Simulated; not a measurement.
# NiMnO2, RPBE +U with spin-orbit coupling: a self-consistent calculation at fixed positions

Program: an electronic-structure code (development build), plane waves with its own PAW datasets. The cell is a known structure type with other elements put in, at an estimated volume. It was generated, and needn't be a real material.

## Input

Lengths are in Å, energies in eV and positions fractional. Keys for the starting density, mixing and convergence are left out.

```yaml
crystal:
  lattice:
    - [0.0, 2.801949, 0.0]
    - [2.686335, -1.400975, 0.0]
    - [1.444412, 0.0, -5.545168]
  atoms:
    - { symbol: Ni, position: [0.5, 0.0, 0.5], spin: 2, spin_axis: [0.25207, 0.0, -0.96771] }
    - { symbol: Mn, position: [0.0, 0.0, 0.0], spin: -4.5, spin_axis: [0.25207, 0.0, -0.96771] }
    - { symbol: O, position: [0.416, 0.832, 0.857] }
    - { symbol: O, position: [0.584, 0.168, 0.143] }
kpoints:
  mp_grid: { grid: [7, 7, 3], shift: [0.0, 0.0, 0.0] }
magnetization:
  noncollinear: true
  spin_orbit: true
scf:
  occupations: { method: gaussian, width: 0.022 }
hamiltonian:
  pseudopotentials: { kind: paw_fr }
  xc: rpbe
  hubbard:
    projectors: all-electron-ortho-atomic
    sites:
      - { species: Mn, l: d, u_eff: 5.18 }
      - { species: Ni, l: d, u_eff: 2.81 }
basis:
  ecutwfc: 420
```

## Result

- Free energy: -10880.8671 eV per cell, -2720.2168 eV per atom (its zero depends on the PAW datasets)
- Energy extrapolated to zero smearing: -10880.8669 eV per cell
- Valence electrons: 45
- k-points at the start of the run: 44
- Spin: spinor wavefunctions
- Total spin moment of the cell: about (2.2, 0.0, 2.0) μB

Electrons near each atom are the smooth valence density's integral over a sphere (radii in Å: Ni 1.38, Mn 1.40, O 0.95). The spheres may overlap, only waves up to 11 Å⁻¹ are summed, and the values aren't ionic charges. The spin moments are the program's own, under a smooth weight round each atom that overlaps its neighbours', so an atom can show some of a neighbour's spin and they needn't add up to the total.

| Atom | Electrons | Spin moment (x, y, z), μB |
|---|---|---|
| Ni 1 | 17.47 | -0.63, 0.00, -0.46 |
| Mn 2 | 16.91 | 2.56, 0.00, 2.25 |
| O 3 | 5.97 | 0.55, 0.00, 0.48 |
| O 4 | 5.97 | 0.55, 0.00, 0.48 |

Eigenvalues of the Hubbard occupation matrices (spin and orbital together):

- Ni 1 3d: 0.23 0.89 0.90 0.94 0.95 0.98 0.98 0.98 0.99 0.99
- Mn 2 3d: 0.07 0.08 0.09 0.16 0.32 0.48 0.91 0.99 0.99 0.99

Long-wave Fourier components of the smooth valence density, as its integral over the cell times exp(-iG·r), in electrons:

| h k l | d, Å | Re | Im |
|---|---|---|---|
| 0 0 1 | 5.545 | 3.58 | 0.00 |
| 0 0 2 | 2.773 | 21.0 | 0.00 |
| 0 1 1 | 2.621 | -6.34 | 0.00 |
| 0 1 0 | 2.600 | 25.9 | 0.00 |
| 1 0 0 | 2.467 | -9.90 | 0.00 |
| 1 -1 0 | 2.467 | -9.90 | 0.00 |
| 1 0 1 | 2.361 | 19.5 | 0.00 |
| 1 -1 -1 | 2.361 | 19.5 | 0.00 |
| 0 1 2 | 2.192 | 12.9 | 0.00 |
| 1 0 -1 | 2.160 | 12.9 | 0.00 |
| 1 -1 1 | 2.160 | 12.9 | 0.00 |
| 0 1 -1 | 2.154 | 3.50 | 0.00 |
| 1 0 2 | 1.963 | 1.08 | 0.00 |
| 1 -1 -2 | 1.963 | 1.08 | 0.00 |

This state isn't known to be the ground state.
